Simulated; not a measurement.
# CeHg, a composed functional +U: a self-consistent calculation at fixed positions

Program: an electronic-structure code (development build), plane waves with its own PAW datasets. The cell matches entry 1525026 of the Crystallography Open Database, at 1.011 times its volume per atom.

## Input

Lengths are in Å, energies in eV and positions fractional. Keys for the starting density, mixing and convergence are left out.

```yaml
crystal:
  lattice:
    - [3.82140593, 0.0, 0.0]
    - [0.0, 3.82140593, 0.0]
    - [0.0, 0.0, 3.82140593]
  atoms:
    - { symbol: Ce, position: [0.0, 0.0, 0.0] }
    - { symbol: Hg, position: [0.5, 0.5, 0.5] }
kpoints:
  mp_grid: { grid: [5, 5, 5], shift: [0.5, 0.5, 0.5] }
magnetization:
  spin_polarized: false
scf:
  occupations: { method: fermi_dirac, width: 0.0209 }
hamiltonian:
  pseudopotentials: { kind: paw }
  xc:
    exchange: { pbe: { weight: 1.0, kappa: 0.753, mu: 0.1756 } }
    correlation: pbe
  hubbard:
    projectors: all-electron-ortho-atomic
    sites: [{ species: Ce, l: f, u_eff: 4.18 }]
basis:
  ecutwfc: 420
```

## Result

- Free energy: -20267.5531 eV per cell, -10133.7765 eV per atom (its zero depends on the PAW datasets)
- Energy extrapolated to zero smearing: -20267.5436 eV per cell
- Valence electrons: 32
- k-points at the start of the run: 10
- Spin: not polarised

Electrons near each atom are the smooth valence density's integral over a sphere (radii in Å: Ce 1.40, Hg 1.40). The spheres may overlap, only waves up to 11 Å⁻¹ are summed, and the values aren't ionic charges.

| Atom | Electrons |
|---|---|
| Ce 1 | 9.28 |
| Hg 2 | 18.65 |

Eigenvalues of the Hubbard occupation matrices (for one spin):

- Ce 1 4f: 0.00 0.00 0.00 0.01 0.01 0.01 0.46

Long-wave Fourier components of the smooth valence density, as its integral over the cell times exp(-iG·r), in electrons:

| h k l | d, Å | Re | Im |
|---|---|---|---|
| 0 0 1 | 3.821 | -8.45 | 0.00 |
| 0 1 0 | 3.821 | -8.45 | 0.00 |
| 1 0 0 | 3.821 | -8.45 | 0.00 |
| 0 1 1 | 2.702 | 15.0 | 0.00 |
| 0 1 -1 | 2.702 | 15.0 | 0.00 |
| 1 0 1 | 2.702 | 15.0 | 0.00 |
| 1 0 -1 | 2.702 | 15.0 | 0.00 |
| 1 1 0 | 2.702 | 15.0 | 0.00 |
| 1 -1 0 | 2.702 | 15.0 | 0.00 |
| 1 1 1 | 2.206 | -6.62 | 0.00 |
| 1 1 -1 | 2.206 | -6.62 | 0.00 |
| 1 -1 1 | 2.206 | -6.62 | 0.00 |
| 1 -1 -1 | 2.206 | -6.62 | 0.00 |
| 0 0 2 | 1.911 | 8.36 | 0.00 |

This state isn't known to be the ground state.
